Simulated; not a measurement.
# Ni4Se4Tl2, r2SCAN: a self-consistent calculation at fixed positions

Program: an electronic-structure code (development build), plane waves with its own PAW datasets. The cell matches entry 1538748 of the Crystallography Open Database, at 1.022 times its volume per atom.

## Input

Lengths are in Å, energies in eV and positions fractional. Keys for the starting density, mixing and convergence are left out.

```yaml
crystal:
  lattice:
    - [3.894281, 3.894281, 0.0]
    - [-3.894281, 3.894281, 0.0]
    - [1.947141, 1.947141, -6.754049]
  atoms:
    - { symbol: Ni, position: [0.0, 0.75, 0.5] }
    - { symbol: Ni, position: [0.5, 0.25, 0.5] }
    - { symbol: Ni, position: [0.0, 0.25, 0.5] }
    - { symbol: Ni, position: [0.5, 0.75, 0.5] }
    - { symbol: Se, position: [0.36, 0.0, 0.28] }
    - { symbol: Se, position: [0.86, 0.5, 0.28] }
    - { symbol: Se, position: [0.14, 0.5, 0.72] }
    - { symbol: Se, position: [0.64, 0.0, 0.72] }
    - { symbol: Tl, position: [0.0, 0.0, 0.0] }
    - { symbol: Tl, position: [0.5, 0.5, 0.0] }
kpoints:
  mp_grid: { grid: [4, 3, 3], shift: [0.0, 0.0, 0.0] }
magnetization:
  spin_polarized: true
  magnetic_field: -109.24
scf:
  occupations: { method: fermi_dirac }
hamiltonian:
  pseudopotentials: { kind: paw }
  xc: r2scan
basis:
  ecutwfc: 500
```

## Result

- Free energy: -68213.7585 eV per cell, -6821.3759 eV per atom (its zero depends on the PAW datasets)
- Energy extrapolated to zero smearing: -68213.6452 eV per cell
- Valence electrons: 162
- k-points at the start of the run: 14
- Spin: collinear
- Total spin moment of the cell: about -5.0 μB

Electrons near each atom are the smooth valence density's integral over a sphere (radii in Å: Ni 1.38, Se 1.40, Tl 1.40). The spheres may overlap, only waves up to 11 Å⁻¹ are summed, and the values aren't ionic charges. The spin moments are the program's own, from other spheres that don't overlap.

| Atom | Electrons | Spin moment, μB |
|---|---|---|
| Ni 1 | 17.55 | -0.99 |
| Ni 2 | 17.55 | -0.99 |
| Ni 3 | 17.55 | -0.99 |
| Ni 4 | 17.55 | -0.99 |
| Se 5 | 15.13 | -0.17 |
| Se 6 | 15.13 | -0.17 |
| Se 7 | 15.13 | -0.17 |
| Se 8 | 15.13 | -0.17 |
| Tl 9 | 11.16 | -0.03 |
| Tl 10 | 11.16 | -0.03 |

Long-wave Fourier components of the smooth valence density, as the integral over the cell of the density times exp(-iG·r), in electrons:

| h k l | d, Å | Re | Im |
|---|---|---|---|
| 0 0 1 | 6.754 | -56.1 | 0.00 |
| 1 1 0 | 3.742 | -14.6 | 0.00 |
| 1 1 1 | 3.742 | -14.6 | 0.00 |
| 1 -1 0 | 3.742 | -14.6 | 0.00 |
| 1 -1 1 | 3.742 | -14.6 | 0.00 |
| 0 0 2 | 3.377 | 29.2 | 0.00 |
| 1 1 -1 | 2.946 | 51.2 | 0.00 |
| 1 1 2 | 2.946 | 51.2 | 0.00 |
| 1 -1 2 | 2.946 | 51.2 | 0.00 |
| 1 -1 -1 | 2.946 | 51.2 | 0.00 |
| 0 2 0 | 2.754 | 1.63 | 0.00 |
| 2 0 1 | 2.754 | 1.62 | 0.00 |
| 2 0 0 | 2.550 | 54.1 | 0.00 |
| 2 0 2 | 2.550 | 54.1 | 0.00 |

This state isn't known to be the ground state.
